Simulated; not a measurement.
# Ir2B4, a composed functional: a self-consistent calculation at fixed positions

Program: an electronic-structure code (development build), plane waves with its own PAW datasets. The cell is a known structure type with other elements put in, at an estimated volume. It was generated, and needn't be a real material.

## Input

Lengths are in Å, energies in eV and positions fractional. Keys for the starting density, mixing and convergence are left out.

```yaml
crystal:
  lattice:
    - [1.46382077, 2.53540811, 0.0]
    - [-1.46382077, 2.53540811, 0.0]
    - [0.0, 0.0, 7.54927676]
  atoms:
    - { symbol: Ir, position: [0.3333, 0.3334, 0.25] }
    - { symbol: Ir, position: [0.6666, 0.6667, 0.75] }
    - { symbol: B, position: [0.3333, 0.3334, 0.548] }
    - { symbol: B, position: [0.6666, 0.6667, 0.048] }
    - { symbol: B, position: [0.3333, 0.3334, 0.952] }
    - { symbol: B, position: [0.6667, 0.6667, 0.452] }
kpoints:
  mp_grid: { grid: [7, 7, 3], shift: [0.0, 0.0, 0.0] }
magnetization:
  spin_polarized: false
scf:
  occupations: { method: cold, width: 0.2806 }
  lower_state_search: "off"
hamiltonian:
  pseudopotentials: { kind: paw }
  xc: { exchange: { rpbe: 0.54, b88: 0.46 }, correlation: pbe }
basis:
  ecutwfc: 420
```

## Result

- Free energy: -24548.3710 eV per cell, -4091.3952 eV per atom (its zero depends on the PAW datasets)
- Energy extrapolated to zero smearing: -24548.3637 eV per cell
- Valence electrons: 46
- k-points at the start of the run: 74
- Spin: not polarised

Electrons near each atom are the smooth valence density's integral over a sphere (radii in Å: Ir 1.40, B 1.15). The spheres may overlap, only waves up to 11 Å⁻¹ are summed, and the values aren't ionic charges.

| Atom | Electrons |
|---|---|
| Ir 1 | 16.37 |
| Ir 2 | 16.37 |
| B 3 | 3.27 |
| B 4 | 3.27 |
| B 5 | 3.27 |
| B 6 | 3.27 |

Long-wave Fourier components of the smooth valence density, as its integral over the cell times exp(-iG·r), in electrons:

| h k l | d, Å | Re | Im |
|---|---|---|---|
| 0 0 2 | 3.775 | -17.9 | 0.00 |
| 0 1 0 | 2.535 | -10.2 | 0.00 |
| 1 0 0 | 2.535 | -10.2 | 0.00 |
| 1 1 0 | 2.535 | -10.2 | 0.00 |
| 0 1 1 | 2.404 | -12.3 | 0.00 |
| 0 1 -1 | 2.404 | 12.3 | 0.00 |
| 1 0 1 | 2.404 | -12.3 | 0.00 |
| 1 0 -1 | 2.404 | 12.3 | 0.00 |
| 1 1 1 | 2.404 | 12.3 | 0.00 |
| 1 1 -1 | 2.404 | -12.3 | 0.00 |
| 0 1 2 | 2.105 | 5.21 | 0.00 |
| 0 1 -2 | 2.105 | 5.21 | 0.00 |
| 1 0 2 | 2.105 | 5.21 | 0.00 |
| 1 0 -2 | 2.105 | 5.21 | 0.00 |

This state isn't known to be the ground state.
